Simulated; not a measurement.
# Os2Si2La, r2SCAN: a self-consistent calculation at fixed positions

Program: an electronic-structure code (development build), plane waves with its own PAW datasets. The cell is a slab in vacuum. It was generated, and needn't be a real material.

## Input

Lengths are in Å, energies in eV and positions fractional. Keys for the starting density, mixing and convergence are left out.

```yaml
crystal:
  lattice:
    - [5.889644, 0.0, 0.0]
    - [-1.531035, -3.963931, 0.0]
    - [0.0, 0.0, 19.99994338]
  atoms:
    - { symbol: Os, position: [0.772319, 0.872863, 0.5749988] }
    - { symbol: Os, position: [0.616472, 0.295252, 0.47386177] }
    - { symbol: Si, position: [0.401875, 0.699384, 0.50026314] }
    - { symbol: Si, position: [0.978152, 0.491736, 0.55274683] }
    - { symbol: La, position: [0.05354, 0.035041, 0.4250012] }
kpoints:
  mp_grid: { grid: [4, 5, 1], shift: [0.5, 0.0, 0.0] }
magnetization:
  spin_polarized: false
scf:
  occupations: { method: fermi_dirac }
  lower_state_search: "off"
hamiltonian:
  pseudopotentials: { kind: paw }
  xc: r2scan
efield:
  axis: 3
  dipole_correction: true
  amplitude: -0.086
basis:
  ecutwfc: 500
```

## Result

- Free energy: -30333.9612 eV per cell, -6066.7922 eV per atom (its zero depends on the PAW datasets)
- Energy extrapolated to zero smearing: -30333.8681 eV per cell
- Valence electrons: 51
- k-points at the start of the run: 10
- Spin: not polarised

Electrons near each atom are the smooth valence density's integral over a sphere (radii in Å: Os 1.40, Si 1.40, La 1.40). The spheres may overlap, only waves up to 11 Å⁻¹ are summed, and the values aren't ionic charges.

| Atom | Electrons |
|---|---|
| Os 1 | 14.66 |
| Os 2 | 14.72 |
| Si 3 | 3.48 |
| Si 4 | 3.47 |
| La 5 | 8.12 |

Long-wave Fourier components of the smooth valence density, as its integral over the cell times exp(-iG·r), in electrons:

| h k l | d, Å | Re | Im |
|---|---|---|---|
| 0 0 1 | 20.000 | -46.8 | 1.09 |
| 0 0 2 | 10.000 | 35.5 | -1.65 |
| 0 0 3 | 6.667 | -21.0 | 1.26 |
| 1 0 0 | 5.494 | -0.57 | 18.5 |
| 1 0 1 | 5.298 | -4.00 | -16.7 |
| 1 0 -1 | 5.298 | 7.08 | -17.3 |
| 0 0 4 | 5.000 | 7.34 | 0.22 |
| 1 0 2 | 4.815 | 5.23 | 12.0 |
| 1 0 -2 | 4.815 | -13.3 | 13.8 |
| 1 0 3 | 4.240 | -3.06 | -5.64 |
| 1 0 -3 | 4.240 | 17.1 | -9.36 |
| 0 0 5 | 4.000 | 2.65 | -2.57 |
| 0 1 0 | 3.964 | 7.85 | -2.51 |
| 1 -1 0 | 3.963 | 7.47 | -2.74 |

This state isn't known to be the ground state.
